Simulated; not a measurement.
# Pt4P8, a composed functional: a self-consistent calculation at fixed positions

Program: an electronic-structure code (development build), plane waves with its own PAW datasets. The cell is strained, with displaced atoms. It was generated, and needn't be a real material.

## Input

Lengths are in Å, energies in eV and positions fractional. Keys for the starting density, mixing and convergence are left out.

```yaml
crystal:
  lattice:
    - [5.861879, 0.022663, -0.022754]
    - [0.022663, 5.87732, 0.074415]
    - [-0.022754, 0.074415, 5.669507]
  atoms:
    - { symbol: Pt, position: [0.005111, 0.999299, 0.996612] }
    - { symbol: Pt, position: [0.487108, 0.001421, 0.492669] }
    - { symbol: Pt, position: [0.496089, 0.49684, 0.997771] }
    - { symbol: Pt, position: [0.998031, 0.506988, 0.504771] }
    - { symbol: P, position: [0.387063, 0.393717, 0.398239] }
    - { symbol: P, position: [0.107817, 0.601813, 0.889091] }
    - { symbol: P, position: [0.893225, 0.094071, 0.604716] }
    - { symbol: P, position: [0.607234, 0.891859, 0.100151] }
    - { symbol: P, position: [0.603167, 0.605043, 0.606563] }
    - { symbol: P, position: [0.89243, 0.398089, 0.106312] }
    - { symbol: P, position: [0.106879, 0.904598, 0.393512] }
    - { symbol: P, position: [0.393059, 0.11592, 0.891224] }
kpoints:
  mp_grid: { grid: [3, 3, 3], shift: [0.5, 0.0, 0.0] }
magnetization:
  spin_polarized: false
scf:
  occupations: { method: fermi_dirac }
  lower_state_search: "off"
hamiltonian:
  pseudopotentials: { kind: paw }
  xc: { exchange: { rpbe: 0.78, b88: 0.22 }, correlation: lyp }
basis:
  ecutwfc: 420
```

## Result

- Free energy: -56198.2962 eV per cell, -4683.1914 eV per atom (its zero depends on the PAW datasets)
- Energy extrapolated to zero smearing: -56198.2949 eV per cell
- Valence electrons: 112
- k-points at the start of the run: 14
- Spin: not polarised

Electrons near each atom are the smooth valence density's integral over a sphere (radii in Å: Pt 1.40, P 1.39). The spheres may overlap, only waves up to 11 Å⁻¹ are summed, and the values aren't ionic charges.

| Atom | Electrons |
|---|---|
| Pt 1 | 17.26 |
| Pt 2 | 17.26 |
| Pt 3 | 17.29 |
| Pt 4 | 17.24 |
| P 5 | 4.92 |
| P 6 | 4.97 |
| P 7 | 4.93 |
| P 8 | 4.83 |
| P 9 | 4.90 |
| P 10 | 4.86 |
| P 11 | 5.05 |
| P 12 | 4.91 |

Long-wave Fourier components of the smooth valence density, as its integral over the cell times exp(-iG·r), in electrons:

| h k l | d, Å | Re | Im |
|---|---|---|---|
| 0 1 0 | 5.876 | 0.02 | 0.17 |
| 1 0 0 | 5.862 | 0.09 | -2.13 |
| 0 0 1 | 5.668 | -0.10 | 0.59 |
| 1 1 0 | 4.166 | -0.12 | -0.12 |
| 1 -1 0 | 4.133 | 0.67 | -2.30 |
| 0 1 1 | 4.133 | -0.35 | -1.72 |
| 1 0 -1 | 4.091 | -0.15 | -0.57 |
| 1 0 1 | 4.058 | -0.12 | 1.32 |
| 0 1 -1 | 4.028 | -0.17 | 0.32 |
| 1 -1 -1 | 3.378 | 39.1 | 0.65 |
| 1 1 1 | 3.377 | 38.7 | 1.25 |
| 1 1 -1 | 3.337 | 39.2 | 0.05 |
| 1 -1 1 | 3.303 | 38.5 | 1.95 |
| 0 2 0 | 2.938 | 46.1 | -0.62 |

This state isn't known to be the ground state.
